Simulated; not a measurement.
# AgP, PBE: a self-consistent calculation at fixed positions

Program: an electronic-structure code (development build), plane waves with its own PAW datasets. The cell is a known structure type with other elements put in, then strained and with its atoms displaced. It was generated, and needn't be a real material.

## Input

Lengths are in Å, energies in eV and positions fractional. Keys for the starting density, mixing and convergence are left out.

```yaml
crystal:
  lattice:
    - [3.380342, 0.006562, 0.0073]
    - [0.006562, 3.3731, 0.025997]
    - [0.0073, 0.025997, 3.429806]
  atoms:
    - { symbol: Ag, position: [0.933994, 0.894723, 0.915567] }
    - { symbol: P, position: [0.435088, 0.443445, 0.620845] }
kpoints:
  mp_grid: { grid: [5, 5, 5], shift: [0.5, 0.0, 0.5] }
magnetization:
  spin_polarized: false
scf:
  occupations: { method: fermi_dirac }
  lower_state_search: "off"
hamiltonian:
  pseudopotentials: { kind: paw }
  xc: pbe
basis:
  ecutwfc: 420
```

## Result

- Free energy: -8345.0379 eV per cell, -4172.5189 eV per atom (its zero depends on the PAW datasets)
- Energy extrapolated to zero smearing: -8345.0116 eV per cell
- Valence electrons: 24
- k-points at the start of the run: 63
- Spin: not polarised

Electrons near each atom are the smooth valence density's integral over a sphere (radii in Å: Ag 1.40, P 1.39). The spheres may overlap, only waves up to 11 Å⁻¹ are summed, and the values aren't ionic charges.

| Atom | Electrons |
|---|---|
| Ag 1 | 18.06 |
| P 2 | 4.24 |

Long-wave Fourier components of the smooth valence density, as its integral over the cell times exp(-iG·r), in electrons:

| h k l | d, Å | Re | Im |
|---|---|---|---|
| 0 0 1 | 3.429 | 10.2 | 8.51 |
| 1 0 0 | 3.380 | 10.5 | 4.62 |
| 0 1 0 | 3.373 | 8.69 | 7.61 |
| 0 1 1 | 2.423 | 4.64 | 9.43 |
| 1 0 1 | 2.413 | 6.90 | 8.19 |
| 1 0 -1 | 2.402 | 10.7 | -0.46 |
| 1 1 0 | 2.392 | 5.50 | 9.68 |
| 0 1 -1 | 2.387 | 10.6 | 2.07 |
| 1 -1 0 | 2.383 | 10.8 | -2.49 |
| 1 1 1 | 1.975 | -0.56 | 8.18 |
| 1 -1 -1 | 1.964 | 5.62 | -5.88 |
| 1 -1 1 | 1.950 | 7.55 | 2.40 |
| 1 1 -1 | 1.949 | 6.86 | 3.95 |
| 0 0 2 | 1.715 | 3.16 | 5.73 |

This state isn't known to be the ground state.
